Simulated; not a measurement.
# O3CoDy, PBE with spin-orbit coupling: a self-consistent calculation at fixed positions

Program: an electronic-structure code (development build), plane waves with its own PAW datasets. The cell is a crystal's, with a point defect. It was generated, and needn't be a real material.

## Input

Lengths are in Å, energies in eV and positions fractional. Keys for the starting density, mixing and convergence are left out.

```yaml
crystal:
  lattice:
    - [3.808142, 0.099206, -0.01189]
    - [0.099206, 3.729874, -0.031652]
    - [-0.01189, -0.031652, 3.698875]
  atoms:
    - { symbol: O, position: [0.462021, 0.422761, 0.027314] }
    - { symbol: O, position: [0.981901, 0.535743, 0.53131] }
    - { symbol: O, position: [0.494883, 0.986477, 0.474054] }
    - { symbol: Co, position: [0.518368, 0.536271, 0.50206], spin: 3, spin_axis: [0.99966, 0.02604, -0.00312] }
    - { symbol: Dy, position: [0.003254, 0.976028, 0.022623], spin: 5, spin_axis: [0.99966, 0.02604, -0.00312] }
kpoints:
  mp_grid: { grid: [5, 5, 5], shift: [0.5, 0.5, 0.5] }
magnetization:
  noncollinear: true
  spin_orbit: true
scf:
  occupations: { method: gaussian, width: 0.048 }
hamiltonian:
  pseudopotentials: { kind: paw_fr }
  xc: pbe
basis:
  ecutwfc: 420
```

## Result

- Free energy: -17447.9815 eV per cell, -3489.5963 eV per atom (its zero depends on the PAW datasets)
- Energy extrapolated to zero smearing: -17447.9805 eV per cell
- Valence electrons: 55
- k-points at the start of the run: 125
- Spin: spinor wavefunctions
- Total spin moment of the cell: about (4.9, 0.1, -0.1) μB

Electrons near each atom are the smooth valence density's integral over a sphere (radii in Å: O 0.95, Co 1.39, Dy 1.40). The spheres may overlap, only waves up to 11 Å⁻¹ are summed, and the values aren't ionic charges. The spin moments are the program's own, under a smooth weight round each atom that overlaps its neighbours', so an atom can show some of a neighbour's spin and they needn't add up to the total.

| Atom | Electrons | Spin moment (x, y, z), μB |
|---|---|---|
| O 1 | 5.69 | 0.05, 0.00, 0.00 |
| O 2 | 5.74 | 0.06, 0.00, 0.00 |
| O 3 | 5.78 | 0.07, 0.00, 0.00 |
| Co 4 | 18.54 | 0.13, 0.00, -0.01 |
| Dy 5 | 17.70 | 4.50, 0.14, -0.08 |

Long-wave Fourier components of the smooth valence density, as the integral over the cell of the density times exp(-iG·r), in electrons:

| h k l | d, Å | Re | Im |
|---|---|---|---|
| 1 0 0 | 3.804 | -4.10 | 0.49 |
| 0 1 0 | 3.726 | -3.45 | 4.46 |
| 0 0 1 | 3.698 | -4.40 | -2.54 |
| 1 1 0 | 2.735 | 17.6 | 0.26 |
| 1 0 -1 | 2.659 | 19.4 | -3.28 |
| 0 1 -1 | 2.647 | 19.0 | -1.50 |
| 1 0 1 | 2.644 | 18.6 | -2.48 |
| 0 1 1 | 2.603 | 18.4 | -6.62 |
| 1 -1 0 | 2.595 | 18.5 | -2.74 |
| 1 1 -1 | 2.216 | 8.54 | 8.85 |
| 1 1 1 | 2.182 | 9.22 | 5.22 |
| 1 -1 1 | 2.132 | 8.30 | -4.36 |
| 1 -1 -1 | 2.116 | 8.43 | -0.80 |
| 2 0 0 | 1.902 | 24.9 | -0.34 |

This state isn't known to be the ground state. An open f shell has many self-consistent states, and a run often ends in a higher one.
